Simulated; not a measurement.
# OsSe2, r2SCAN: a self-consistent calculation at fixed positions

Program: an electronic-structure code (development build), plane waves with its own PAW datasets. The cell is a known structure type with other elements put in, at an estimated volume. It was generated, and needn't be a real material.

## Input

Lengths are in Å, energies in eV and positions fractional. Keys for the starting density, mixing and convergence are left out.

```yaml
crystal:
  lattice:
    - [3.708715, 0.0, 0.0]
    - [-1.854358, 3.211845, 0.0]
    - [0.0, 0.0, 4.712391]
  atoms:
    - { symbol: Os, position: [0.0, 0.0, 0.0] }
    - { symbol: Se, position: [0.3333, 0.6667, 0.26628] }
    - { symbol: Se, position: [0.6667, 0.3333, 0.73372] }
kpoints:
  mp_grid: { grid: [6, 6, 4], shift: [0.0, 0.0, 0.0] }
magnetization:
  spin_polarized: false
scf:
  occupations: { method: fermi_dirac }
  lower_state_search: "off"
hamiltonian:
  pseudopotentials: { kind: paw }
  xc: r2scan
basis:
  ecutwfc: 500
```

## Result

- Free energy: -22353.5307 eV per cell, -7451.1769 eV per atom (its zero depends on the PAW datasets)
- Energy extrapolated to zero smearing: -22353.4807 eV per cell
- Valence electrons: 48
- k-points at the start of the run: 47
- Spin: not polarised

Electrons near each atom are the smooth valence density's integral over a sphere (radii in Å: Os 1.40, Se 1.40). The spheres may overlap, only waves up to 11 Å⁻¹ are summed, and the values aren't ionic charges.

| Atom | Electrons |
|---|---|
| Os 1 | 15.03 |
| Se 2 | 15.27 |
| Se 3 | 15.27 |

Long-wave Fourier components of the smooth valence density, as the integral over the cell of the density times exp(-iG·r), in electrons:

| h k l | d, Å | Re | Im |
|---|---|---|---|
| 0 0 1 | 4.712 | 9.76 | 0.00 |
| 0 1 0 | 3.212 | -1.57 | 0.00 |
| 1 0 0 | 3.212 | -1.57 | 0.00 |
| 1 -1 0 | 3.212 | -1.58 | 0.00 |
| 0 1 1 | 2.654 | 26.1 | 0.00 |
| 0 1 -1 | 2.654 | -8.26 | 0.00 |
| 1 0 1 | 2.654 | -8.26 | 0.00 |
| 1 0 -1 | 2.654 | 26.1 | 0.00 |
| 1 -1 1 | 2.654 | 26.1 | 0.00 |
| 1 -1 -1 | 2.654 | -8.25 | 0.00 |
| 0 0 2 | 2.356 | -11.0 | 0.00 |
| 0 1 2 | 1.900 | 9.23 | 0.00 |
| 0 1 -2 | 1.900 | 14.5 | 0.00 |
| 1 0 2 | 1.900 | 14.5 | 0.00 |

This state isn't known to be the ground state.
